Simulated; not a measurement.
# Sn2S4, a composed functional: a self-consistent calculation at fixed positions

Program: an electronic-structure code (development build), plane waves with its own PAW datasets. The cell is strained, with displaced atoms. It was generated, and needn't be a real material.

## Input

Lengths are in Å, energies in eV and positions fractional. Keys for the starting density, mixing and convergence are left out.

```yaml
crystal:
  lattice:
    - [5.352729, 3.095828, 0.00688]
    - [-1.786413, 3.099586, -0.011584]
    - [1.796659, 3.085942, 5.208909]
  atoms:
    - { symbol: Sn, position: [0.00453, 0.009023, 0.972548] }
    - { symbol: Sn, position: [0.458934, 0.422874, 0.042162] }
    - { symbol: S, position: [0.190949, 0.015553, 0.279479] }
    - { symbol: S, position: [0.687317, 0.439052, 0.280095] }
    - { symbol: S, position: [0.327234, 0.757223, 0.727477] }
    - { symbol: S, position: [0.761962, 0.171742, 0.700195] }
kpoints:
  mp_grid: { grid: [4, 5, 4], shift: [0.0, 0.0, 0.0] }
magnetization:
  spin_polarized: false
scf:
  occupations: { method: fermi_dirac }
  lower_state_search: "off"
hamiltonian:
  pseudopotentials: { kind: paw }
  xc: { exchange: r2scan, correlation: pbe }
basis:
  ecutwfc: 500
```

## Result

- Free energy: -15697.4431 eV per cell, -2616.2405 eV per atom (its zero depends on the PAW datasets)
- Energy extrapolated to zero smearing: -15697.4419 eV per cell
- Valence electrons: 52
- k-points at the start of the run: 42
- Spin: not polarised

Electrons near each atom are the smooth valence density's integral over a sphere (radii in Å: Sn 1.40, S 1.32). The spheres may overlap, only waves up to 11 Å⁻¹ are summed, and the values aren't ionic charges.

| Atom | Electrons |
|---|---|
| Sn 1 | 12.31 |
| Sn 2 | 12.97 |
| S 3 | 6.12 |
| S 4 | 5.41 |
| S 5 | 5.55 |
| S 6 | 5.34 |

Long-wave Fourier components of the smooth valence density, as its integral over the cell times exp(-iG·r), in electrons:

| h k l | d, Å | Re | Im |
|---|---|---|---|
| 1 0 1 | 5.323 | -0.38 | -0.85 |
| 1 0 0 | 5.313 | -1.53 | -2.72 |
| 0 0 1 | 5.211 | 18.1 | -1.10 |
| 0 1 0 | 3.390 | 2.88 | -5.76 |
| 0 1 1 | 3.377 | -2.33 | 1.03 |
| 1 1 1 | 3.099 | 9.62 | 7.47 |
| 1 -1 0 | 3.095 | 12.8 | -4.26 |
| 2 0 1 | 3.092 | 11.6 | 3.08 |
| 1 0 2 | 3.032 | 1.87 | 5.05 |
| 1 0 -1 | 3.026 | 1.29 | -5.19 |
| 1 -1 1 | 2.669 | 8.22 | -6.45 |
| 1 1 0 | 2.669 | 18.2 | 0.47 |
| 2 0 2 | 2.662 | 21.7 | 3.21 |
| 1 1 2 | 2.658 | 10.3 | 6.34 |

This state isn't known to be the ground state.
